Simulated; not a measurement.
# Al4Au4, PBE: a self-consistent calculation at fixed positions

Program: an electronic-structure code (development build), plane waves with its own PAW datasets. The cell is strained, with displaced atoms. It was generated, and needn't be a real material.

## Input

Lengths are in Å, energies in eV and positions fractional. Keys for the starting density, mixing and convergence are left out.

```yaml
crystal:
  lattice:
    - [6.413201, -0.020504, 0.014415]
    - [-0.010664, 3.311546, -0.044072]
    - [-0.332979, -0.082515, 6.30012]
  atoms:
    - { symbol: Al, position: [0.32634, 0.247017, 0.921095] }
    - { symbol: Al, position: [0.676712, 0.738833, 0.092716] }
    - { symbol: Au, position: [0.471177, 0.225789, 0.315184] }
    - { symbol: Au, position: [0.533278, 0.75559, 0.689917] }
    - { symbol: Au, position: [0.999643, 0.258126, 0.182522] }
    - { symbol: Au, position: [0.000512, 0.757165, 0.801384] }
    - { symbol: Al, position: [0.821179, 0.238784, 0.551646] }
    - { symbol: Al, position: [0.184604, 0.76389, 0.451532] }
kpoints:
  mp_grid: { grid: [3, 5, 3], shift: [0.0, 0.0, 0.0] }
magnetization:
  spin_polarized: false
scf:
  occupations: { method: fermi_dirac }
  lower_state_search: "off"
hamiltonian:
  pseudopotentials: { kind: paw }
  xc: pbe
basis:
  ecutwfc: 420
```

## Result

- Free energy: -54750.3850 eV per cell, -6843.7981 eV per atom (its zero depends on the PAW datasets)
- Energy extrapolated to zero smearing: -54750.3576 eV per cell
- Valence electrons: 88
- k-points at the start of the run: 23
- Spin: not polarised

Electrons near each atom are the smooth valence density's integral over a sphere (radii in Å: Al 1.40, Au 1.40). The spheres may overlap, only waves up to 11 Å⁻¹ are summed, and the values aren't ionic charges.

| Atom | Electrons |
|---|---|
| Al 1 | 2.19 |
| Al 2 | 2.20 |
| Au 3 | 18.09 |
| Au 4 | 18.06 |
| Au 5 | 18.02 |
| Au 6 | 18.06 |
| Al 7 | 2.35 |
| Al 8 | 2.31 |

Long-wave Fourier components of the smooth valence density, as its integral over the cell times exp(-iG·r), in electrons:

| h k l | d, Å | Re | Im |
|---|---|---|---|
| 1 0 0 | 6.405 | 0.50 | 0.44 |
| 0 0 1 | 6.299 | -1.02 | 0.72 |
| 1 0 -1 | 4.609 | 25.1 | -0.60 |
| 1 0 1 | 4.381 | 15.1 | 0.42 |
| 0 1 0 | 3.311 | 2.39 | 0.14 |
| 2 0 0 | 3.202 | 46.0 | -0.62 |
| 0 0 2 | 3.150 | -33.6 | -1.36 |
| 0 1 -1 | 2.963 | 40.9 | -0.66 |
| 1 -1 0 | 2.950 | 2.12 | -0.21 |
| 1 1 0 | 2.932 | -6.42 | -0.35 |
| 2 0 -1 | 2.915 | -7.30 | -0.25 |
| 0 1 1 | 2.899 | -42.1 | -0.98 |
| 1 0 -2 | 2.885 | -4.89 | 1.87 |
| 2 0 1 | 2.798 | 7.64 | 0.43 |

This state isn't known to be the ground state.
